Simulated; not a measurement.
# GeBaAg2Se4, a composed functional: a self-consistent calculation at fixed positions

Program: an electronic-structure code (development build), plane waves with its own PAW datasets. The cell is strained, with displaced atoms. It was generated, and needn't be a real material.

## Input

Lengths are in Å, energies in eV and positions fractional. Keys for the starting density, mixing and convergence are left out.

```yaml
crystal:
  lattice:
    - [-3.529536, 3.663514, 4.172942]
    - [3.477875, -3.678355, 4.141821]
    - [3.510204, 3.659569, -4.186002]
  atoms:
    - { symbol: Ge, position: [0.46904, 0.477879, 0.984826] }
    - { symbol: Ba, position: [0.0002, 0.991156, 0.015439] }
    - { symbol: Ag, position: [0.713427, 0.200745, 0.490754] }
    - { symbol: Ag, position: [0.291477, 0.7667, 0.488149] }
    - { symbol: Se, position: [0.859162, 0.837447, 0.39459] }
    - { symbol: Se, position: [0.470129, 0.470727, 0.615967] }
    - { symbol: Se, position: [0.147223, 0.528229, 0.00073] }
    - { symbol: Se, position: [0.526693, 0.148714, 0.000266] }
kpoints:
  mp_grid: { grid: [4, 4, 4], shift: [0.0, 0.5, 0.5] }
magnetization:
  spin_polarized: false
scf:
  occupations: { method: fermi_dirac }
  lower_state_search: "off"
hamiltonian:
  pseudopotentials: { kind: paw }
  xc: { exchange: r2scan, correlation: pbe }
basis:
  ecutwfc: 500
```

## Result

- Free energy: -47390.6878 eV per cell, -5923.8360 eV per atom (its zero depends on the PAW datasets)
- Energy extrapolated to zero smearing: -47390.6877 eV per cell
- Valence electrons: 126
- k-points at the start of the run: 32
- Spin: not polarised

Electrons near each atom are the smooth valence density's integral over a sphere (radii in Å: Ge 1.40, Ba 1.40, Ag 1.40, Se 1.40). The spheres may overlap, only waves up to 11 Å⁻¹ are summed, and the values aren't ionic charges.

| Atom | Electrons |
|---|---|
| Ge 1 | 13.17 |
| Ba 2 | 7.31 |
| Ag 3 | 17.95 |
| Ag 4 | 18.02 |
| Se 5 | 15.08 |
| Se 6 | 15.13 |
| Se 7 | 15.25 |
| Se 8 | 15.17 |

Long-wave Fourier components of the smooth valence density, as the integral over the cell of the density times exp(-iG·r), in electrons:

| h k l | d, Å | Re | Im |
|---|---|---|---|
| 0 1 -1 | 5.505 | -22.6 | -2.46 |
| 1 0 0 | 5.486 | -23.5 | -2.82 |
| 1 0 -1 | 5.383 | -7.57 | -2.04 |
| 0 1 0 | 5.316 | -10.4 | 0.01 |
| 1 -1 0 | 5.069 | -6.57 | 2.07 |
| 0 0 1 | 5.042 | -7.87 | -1.04 |
| 1 1 -1 | 4.157 | -32.8 | 2.09 |
| 1 -1 1 | 3.662 | 6.01 | 1.23 |
| 1 -1 -1 | 3.494 | 7.43 | -4.99 |
| 1 1 -2 | 3.226 | 33.4 | 38.9 |
| 2 0 -1 | 3.225 | 34.0 | -34.2 |
| 0 2 -1 | 3.204 | 37.3 | -30.2 |
| 1 1 0 | 3.189 | 33.3 | 40.6 |
| 2 -1 0 | 3.030 | 8.71 | 19.1 |

This state isn't known to be the ground state.
